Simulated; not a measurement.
# Se7Ti2SZr2, a composed functional: a self-consistent calculation at fixed positions

Program: an electronic-structure code (development build), plane waves with its own PAW datasets. The cell is a crystal's, with a point defect. It was generated, and needn't be a real material.

## Input

Lengths are in Å, energies in eV and positions fractional. Keys for the starting density, mixing and convergence are left out.

```yaml
crystal:
  lattice:
    - [5.892803, -0.009127, 0.011796]
    - [-0.010979, 7.084557, 0.03824]
    - [0.011989, 0.03231, 5.942812]
  atoms:
    - { symbol: Se, position: [0.211603, 0.988931, 0.317249] }
    - { symbol: Se, position: [0.213832, 0.486595, 0.293159] }
    - { symbol: Se, position: [0.718594, 0.00015, 0.683191] }
    - { symbol: Se, position: [0.75618, 0.485919, 0.610366] }
    - { symbol: Ti, position: [0.017017, 0.029366, 0.996159] }
    - { symbol: Ti, position: [0.996861, 0.498694, 0.956661] }
    - { symbol: Se, position: [0.25579, 0.252327, 0.828795] }
    - { symbol: Se, position: [0.228598, 0.71097, 0.842213] }
    - { symbol: S, position: [0.76938, 0.227774, 0.198046] }
    - { symbol: Se, position: [0.773634, 0.809271, 0.172282] }
    - { symbol: Zr, position: [0.012069, 0.269965, 0.495061] }
    - { symbol: Zr, position: [0.006153, 0.723718, 0.495083] }
kpoints:
  mp_grid: { grid: [3, 3, 3], shift: [0.5, 0.5, 0.0] }
magnetization:
  spin_polarized: false
scf:
  occupations: { method: fermi_dirac }
  lower_state_search: "off"
hamiltonian:
  pseudopotentials: { kind: paw }
  xc: { exchange: r2scan, correlation: pbesol }
basis:
  ecutwfc: 500
```

## Result

- Free energy: -52726.1578 eV per cell, -4393.8465 eV per atom (its zero depends on the PAW datasets)
- Energy extrapolated to zero smearing: -52726.1312 eV per cell
- Valence electrons: 166
- k-points at the start of the run: 14
- Spin: not polarised

Electrons near each atom are the smooth valence density's integral over a sphere (radii in Å: Se 1.40, Ti 1.40, S 1.32, Zr 1.40). The spheres may overlap, only waves up to 11 Å⁻¹ are summed, and the values aren't ionic charges.

| Atom | Electrons |
|---|---|
| Se 1 | 15.49 |
| Se 2 | 15.65 |
| Se 3 | 15.12 |
| Se 4 | 15.63 |
| Ti 5 | 11.40 |
| Ti 6 | 11.36 |
| Se 7 | 15.42 |
| Se 8 | 15.50 |
| S 9 | 5.57 |
| Se 10 | 15.32 |
| Zr 11 | 10.80 |
| Zr 12 | 10.59 |

Long-wave Fourier components of the smooth valence density, as its integral over the cell times exp(-iG·r), in electrons:

| h k l | d, Å | Re | Im |
|---|---|---|---|
| 0 1 0 | 7.084 | -0.68 | 4.54 |
| 0 0 1 | 5.942 | -2.92 | 5.03 |
| 1 0 0 | 5.893 | 48.1 | -10.8 |
| 0 1 1 | 4.577 | 14.7 | -1.22 |
| 1 -1 0 | 4.537 | 2.84 | 6.07 |
| 0 1 -1 | 4.529 | -2.37 | 9.91 |
| 1 1 0 | 4.523 | -13.5 | 9.31 |
| 1 0 1 | 4.193 | -4.63 | -19.0 |
| 1 0 -1 | 4.176 | 8.24 | -5.74 |
| 1 1 1 | 3.617 | -2.51 | 10.4 |
| 1 -1 -1 | 3.613 | 7.82 | 20.8 |
| 1 -1 1 | 3.600 | 7.32 | -3.46 |
| 1 1 -1 | 3.582 | 0.29 | 7.86 |
| 0 2 0 | 3.542 | 15.2 | 4.29 |

This state isn't known to be the ground state.
